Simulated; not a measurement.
# Al2DyGe2, PBE: a self-consistent calculation at fixed positions

Program: an electronic-structure code (development build), plane waves with its own PAW datasets. The cell is a known structure type with other elements put in, then strained and with its atoms displaced. It was generated, and needn't be a real material.

## Input

Lengths are in Å, energies in eV and positions fractional. Keys for the starting density, mixing and convergence are left out.

```yaml
crystal:
  lattice:
    - [4.246843, 0.024242, -0.010106]
    - [-2.102427, 3.662692, 0.011992]
    - [-0.016071, 0.012741, 6.724706]
  atoms:
    - { symbol: Al, position: [0.364149, 0.657715, 0.633473] }
    - { symbol: Al, position: [0.627073, 0.314189, 0.331429] }
    - { symbol: Dy, position: [0.045543, 0.970777, 0.024421] }
    - { symbol: Ge, position: [0.325286, 0.699431, 0.275222] }
    - { symbol: Ge, position: [0.662907, 0.283631, 0.800275] }
kpoints:
  mp_grid: { grid: [5, 5, 3], shift: [0.5, 0.0, 0.5] }
magnetization:
  spin_polarized: false
scf:
  occupations: { method: fermi_dirac }
  lower_state_search: "off"
hamiltonian:
  pseudopotentials: { kind: paw }
  xc: pbe
basis:
  ecutwfc: 420
```

## Result

- Free energy: -20267.9215 eV per cell, -4053.5843 eV per atom (its zero depends on the PAW datasets)
- Energy extrapolated to zero smearing: -20267.5382 eV per cell
- Valence electrons: 54
- k-points at the start of the run: 38
- Spin: not polarised

Electrons near each atom are the smooth valence density's integral over a sphere (radii in Å: Al 1.40, Dy 1.40, Ge 1.40). The spheres may overlap, only waves up to 11 Å⁻¹ are summed, and the values aren't ionic charges.

| Atom | Electrons |
|---|---|
| Al 1 | 2.04 |
| Al 2 | 2.19 |
| Dy 3 | 18.05 |
| Ge 4 | 13.37 |
| Ge 5 | 13.04 |

Long-wave Fourier components of the smooth valence density, as the integral over the cell of the density times exp(-iG·r), in electrons:

| h k l | d, Å | Re | Im |
|---|---|---|---|
| 0 0 1 | 6.725 | 17.2 | -3.47 |
| 1 0 0 | 3.695 | 1.94 | -4.57 |
| 0 1 0 | 3.675 | 7.64 | 2.27 |
| 1 -1 0 | 3.659 | -3.23 | -6.26 |
| 0 0 2 | 3.362 | -5.63 | 5.05 |
| 1 0 -1 | 3.242 | 29.2 | 2.81 |
| 1 0 1 | 3.235 | -4.76 | -1.81 |
| 0 1 1 | 3.230 | 31.5 | -3.24 |
| 1 -1 -1 | 3.222 | -1.00 | -7.76 |
| 0 1 -1 | 3.219 | -5.29 | -1.34 |
| 1 -1 1 | 3.206 | 22.5 | -11.1 |
| 1 0 -2 | 2.490 | 20.4 | 5.48 |
| 0 1 2 | 2.485 | 17.4 | -4.18 |
| 1 0 2 | 2.484 | 14.4 | -8.66 |

This state isn't known to be the ground state. Spin polarisation was switched off, and a magnetic state may lie much lower.
